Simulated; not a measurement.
# PtK2Cl6, PBE0: a self-consistent calculation at fixed positions

Program: an electronic-structure code (development build), plane waves with its own PAW datasets. The cell is a known structure type with other elements put in, at an estimated volume. It was generated, and needn't be a real material.

## Input

Lengths are in Å, energies in eV and positions fractional. Keys for the starting density, mixing and convergence are left out.

```yaml
crystal:
  lattice:
    - [0.0, 4.911344, 4.911344]
    - [4.911344, 0.0, 4.911344]
    - [4.911344, 4.911344, 0.0]
  atoms:
    - { symbol: Pt, position: [0.0, 0.0, 0.0] }
    - { symbol: K, position: [0.25, 0.25, 0.25] }
    - { symbol: K, position: [0.75, 0.75, 0.75] }
    - { symbol: Cl, position: [0.76, 0.24, 0.24] }
    - { symbol: Cl, position: [0.24, 0.76, 0.24] }
    - { symbol: Cl, position: [0.24, 0.76, 0.76] }
    - { symbol: Cl, position: [0.76, 0.24, 0.76] }
    - { symbol: Cl, position: [0.24, 0.24, 0.76] }
    - { symbol: Cl, position: [0.76, 0.76, 0.24] }
kpoints:
  mp_grid: { grid: [2, 2, 2], shift: [0, 0, 0] }
magnetization:
  spin_polarized: false
scf:
  occupations: { method: fermi_dirac }
hamiltonian:
  pseudopotentials: { kind: paw }
  xc: pbe0
total_charge: 1
basis:
  ecutwfc: 420
```

## Result

The hybrid ran on the mesh above. Its free energy and density were then corrected to a 3×3×3 mesh, by adding the change that a PBE run showed between the two meshes.

- Free energy: -22095.2585 eV per cell, -2455.0287 eV per atom (its zero depends on the PAW datasets)
- Valence electrons: 77
- k-points at the start of the run: 3
- Spin: not polarised

Electrons near each atom are the smooth valence density's integral over a sphere (radii in Å: Pt 1.40, K 1.40, Cl 1.28). The spheres may overlap, only waves up to 11 Å⁻¹ are summed, and the values aren't ionic charges.

| Atom | Electrons |
|---|---|
| Pt 1 | 16.98 |
| K 2 | 7.78 |
| K 3 | 7.78 |
| Cl 4 | 6.14 |
| Cl 5 | 6.14 |
| Cl 6 | 6.14 |
| Cl 7 | 6.14 |
| Cl 8 | 6.14 |
| Cl 9 | 6.14 |

Long-wave Fourier components of the smooth valence density, as its integral over the cell times exp(-iG·r), in electrons:

| h k l | d, Å | Re | Im |
|---|---|---|---|
| 0 0 1 | 5.671 | 17.4 | 0.00 |
| 0 1 0 | 5.671 | 17.4 | 0.00 |
| 1 0 0 | 5.671 | 17.4 | 0.00 |
| 1 1 1 | 5.671 | 17.4 | 0.00 |
| 0 1 1 | 4.911 | 11.5 | 0.00 |
| 1 0 1 | 4.911 | 11.5 | 0.00 |
| 1 1 0 | 4.911 | 11.5 | 0.00 |
| 0 1 -1 | 3.473 | 15.0 | 0.00 |
| 1 0 -1 | 3.473 | 15.0 | 0.00 |
| 1 1 2 | 3.473 | 15.0 | 0.00 |
| 1 2 1 | 3.473 | 15.0 | 0.00 |
| 1 -1 0 | 3.473 | 15.0 | 0.00 |
| 2 1 1 | 3.473 | 15.0 | 0.00 |
| 0 1 2 | 2.962 | 10.1 | 0.00 |

This state isn't known to be the ground state.
